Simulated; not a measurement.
# Ba2Sb4, r2SCAN: a self-consistent calculation at fixed positions

Program: an electronic-structure code (development build), plane waves with its own PAW datasets. The cell is disordered. It was generated, and needn't be a real material.

## Input

Lengths are in Å, energies in eV and positions fractional. Keys for the starting density, mixing and convergence are left out.

```yaml
crystal:
  lattice:
    - [7.333744, 0.556614, 0.303837]
    - [0.495649, 6.45649, 1.038478]
    - [-1.169938, 0.600984, 5.079478]
  atoms:
    - { symbol: Ba, position: [0.098633, 0.376565, 0.633341] }
    - { symbol: Ba, position: [0.655607, 0.292238, 0.962476] }
    - { symbol: Sb, position: [0.296867, 0.760577, 0.883425] }
    - { symbol: Sb, position: [0.458445, 0.050264, 0.482748] }
    - { symbol: Sb, position: [0.634166, 0.663357, 0.343301] }
    - { symbol: Sb, position: [0.904524, 0.778078, 0.984274] }
kpoints:
  mp_grid: { grid: [3, 3, 4], shift: [0.5, 0.0, 0.0] }
magnetization:
  spin_polarized: false
scf:
  occupations: { method: fermi_dirac, width: 0.0769 }
  lower_state_search: "off"
hamiltonian:
  pseudopotentials: { kind: paw }
  xc: r2scan
basis:
  ecutwfc: 500
```

## Result

- Free energy: -37928.4756 eV per cell, -6321.4126 eV per atom (its zero depends on the PAW datasets)
- Energy extrapolated to zero smearing: -37928.4585 eV per cell
- Valence electrons: 80
- k-points at the start of the run: 19
- Spin: not polarised

Electrons near each atom are the smooth valence density's integral over a sphere (radii in Å: Ba 1.40, Sb 1.40). The spheres may overlap, only waves up to 11 Å⁻¹ are summed, and the values aren't ionic charges.

| Atom | Electrons |
|---|---|
| Ba 1 | 7.34 |
| Ba 2 | 7.37 |
| Sb 3 | 13.04 |
| Sb 4 | 13.08 |
| Sb 5 | 13.06 |
| Sb 6 | 13.05 |

Long-wave Fourier components of the smooth valence density, as the integral over the cell of the density times exp(-iG·r), in electrons:

| h k l | d, Å | Re | Im |
|---|---|---|---|
| 1 0 0 | 7.089 | -12.7 | 3.21 |
| 0 1 0 | 6.211 | 1.66 | 20.7 |
| 1 1 0 | 5.247 | -9.77 | -2.92 |
| 0 0 1 | 4.955 | 4.26 | 4.07 |
| 1 0 -1 | 4.565 | 1.20 | -5.60 |
| 0 1 1 | 4.555 | -0.41 | 16.4 |
| 1 -1 0 | 4.252 | -5.92 | -8.64 |
| 1 -1 -1 | 3.924 | 3.05 | 7.49 |
| 1 1 1 | 3.747 | 16.0 | 21.1 |
| 1 0 1 | 3.694 | 28.1 | 10.2 |
| 2 0 0 | 3.545 | 2.51 | 1.70 |
| 1 1 -1 | 3.474 | 27.3 | 5.74 |
| 0 1 -1 | 3.428 | -5.61 | 12.1 |
| 2 1 0 | 3.400 | -3.17 | 7.80 |

This state isn't known to be the ground state.
